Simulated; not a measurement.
# Cd2N4Br4La, a composed functional: a self-consistent calculation at fixed positions

Program: an electronic-structure code (development build), plane waves with its own PAW datasets. The cell is a crystal's, with a point defect. It was generated, and needn't be a real material.

## Input

Lengths are in Å, energies in eV and positions fractional. Keys for the starting density, mixing and convergence are left out.

```yaml
crystal:
  lattice:
    - [4.848368, 4.765168, 0.013256]
    - [4.425586, -4.342386, -0.245571]
    - [0.224436, -0.250048, -8.55306]
  atoms:
    - { symbol: Cd, position: [0.002089, 0.983453, 0.009626] }
    - { symbol: Cd, position: [0.038474, 0.97617, 0.500768] }
    - { symbol: "N", position: [0.225224, 0.753205, 0.991387] }
    - { symbol: "N", position: [0.265734, 0.755621, 0.513176] }
    - { symbol: "N", position: [0.742786, 0.24299, 0.990287] }
    - { symbol: "N", position: [0.774712, 0.236415, 0.506375] }
    - { symbol: Br, position: [0.206727, 0.247771, 0.24715] }
    - { symbol: Br, position: [0.224551, 0.237064, 0.745266] }
    - { symbol: Br, position: [0.758438, 0.75888, 0.235627] }
    - { symbol: Br, position: [0.765838, 0.751698, 0.767477] }
    - { symbol: La, position: [0.454803, 0.039706, 0.996423] }
kpoints:
  mp_grid: { grid: [3, 3, 2], shift: [0.0, 0.5, 0.5] }
magnetization:
  spin_polarized: false
scf:
  occupations: { method: fermi_dirac, width: 0.0124 }
  lower_state_search: "off"
hamiltonian:
  pseudopotentials: { kind: paw }
  xc: { exchange: pbe, correlation: pbe }
basis:
  ecutwfc: 420
```

## Result

- Free energy: -35413.6276 eV per cell, -3219.4207 eV per atom (its zero depends on the PAW datasets)
- Energy extrapolated to zero smearing: -35413.6180 eV per cell
- Valence electrons: 99
- k-points at the start of the run: 9
- Spin: not polarised

Electrons near each atom are the smooth valence density's integral over a sphere (radii in Å: Cd 1.40, N 1.02, Br 1.40, La 1.40). The spheres may overlap, only waves up to 11 Å⁻¹ are summed, and the values aren't ionic charges.

| Atom | Electrons |
|---|---|
| Cd 1 | 18.75 |
| Cd 2 | 18.70 |
| N 3 | 4.41 |
| N 4 | 4.24 |
| N 5 | 4.34 |
| N 6 | 4.10 |
| Br 7 | 5.98 |
| Br 8 | 6.02 |
| Br 9 | 5.95 |
| Br 10 | 5.89 |
| La 11 | 8.23 |

Long-wave Fourier components of the smooth valence density, as its integral over the cell times exp(-iG·r), in electrons:

| h k l | d, Å | Re | Im |
|---|---|---|---|
| 0 0 1 | 8.533 | 10.5 | 0.30 |
| 1 0 0 | 6.797 | 31.7 | -6.67 |
| 0 1 0 | 6.185 | 44.9 | 2.60 |
| 1 0 -1 | 5.330 | -6.62 | 4.43 |
| 1 0 1 | 5.303 | -5.80 | 1.53 |
| 0 1 1 | 5.206 | 6.98 | -2.11 |
| 0 1 -1 | 4.830 | 6.69 | -0.81 |
| 1 1 0 | 4.617 | 24.1 | -1.66 |
| 1 -1 0 | 4.533 | 28.0 | -9.86 |
| 0 0 2 | 4.266 | 36.5 | -2.12 |
| 1 1 1 | 4.158 | -6.83 | 4.38 |
| 1 -1 -1 | 4.109 | -4.75 | 0.97 |
| 1 1 -1 | 3.970 | -6.39 | 4.45 |
| 1 -1 1 | 3.905 | -2.31 | -2.56 |

This state isn't known to be the ground state.
